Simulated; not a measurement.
# LiGe3, LDA: a self-consistent calculation at fixed positions

Program: an electronic-structure code (development build), plane waves with its own PAW datasets. The cell is a known structure type with other elements put in, then strained and with its atoms displaced. It was generated, and needn't be a real material.

## Input

Lengths are in Å, energies in eV and positions fractional. Keys for the starting density, mixing and convergence are left out.

```yaml
crystal:
  lattice:
    - [0.00139, 0.000473, 4.936209]
    - [2.824606, 0.0014, 0.000796]
    - [1.413885, 4.589814, -2.467266]
  atoms:
    - { symbol: Li, position: [0.037699, 0.929962, 0.048533] }
    - { symbol: Ge, position: [0.454048, 0.50206, 0.930328] }
    - { symbol: Ge, position: [0.026268, 0.27064, 0.482956] }
    - { symbol: Ge, position: [0.525083, 0.772964, 0.499572] }
kpoints:
  mp_grid: { grid: [4, 7, 4], shift: [0.0, 0.0, 0.0] }
magnetization:
  spin_polarized: false
scf:
  occupations: { method: tetrahedron }
  lower_state_search: "off"
hamiltonian:
  pseudopotentials: { kind: paw }
  xc: lda
basis:
  ecutwfc: 420
```

## Result

- Free energy: -12848.4087 eV per cell, -3212.1022 eV per atom (its zero depends on the PAW datasets)
- Valence electrons: 45
- k-points at the start of the run: 58
- Spin: not polarised

Electrons near each atom are the smooth valence density's integral over a sphere (radii in Å: Li 1.40, Ge 1.40). The spheres may overlap, only waves up to 11 Å⁻¹ are summed, and the values aren't ionic charges.

| Atom | Electrons |
|---|---|
| Li 1 | 2.89 |
| Ge 2 | 13.02 |
| Ge 3 | 12.93 |
| Ge 4 | 12.97 |

Long-wave Fourier components of the smooth valence density, as its integral over the cell times exp(-iG·r), in electrons:

| h k l | d, Å | Re | Im |
|---|---|---|---|
| 0 0 1 | 4.589 | -10.5 | 2.93 |
| 1 0 0 | 4.348 | -8.84 | -3.90 |
| 1 0 -1 | 4.347 | -8.81 | 3.09 |
| 0 1 1 | 2.700 | -7.63 | -3.43 |
| 0 1 0 | 2.699 | -7.39 | 0.87 |
| 1 0 1 | 2.601 | -5.31 | -7.63 |
| 1 0 -2 | 2.600 | -6.32 | 3.69 |
| 2 0 -1 | 2.468 | -5.85 | 7.20 |
| 1 1 0 | 2.452 | 4.82 | -13.6 |
| 1 -1 -1 | 2.451 | 8.65 | -18.7 |
| 0 0 2 | 2.295 | 22.4 | 7.08 |
| 2 0 0 | 2.174 | 22.6 | -1.40 |
| 2 0 -2 | 2.174 | 22.9 | -8.50 |
| 1 1 1 | 2.164 | 11.1 | 19.9 |

This state isn't known to be the ground state.
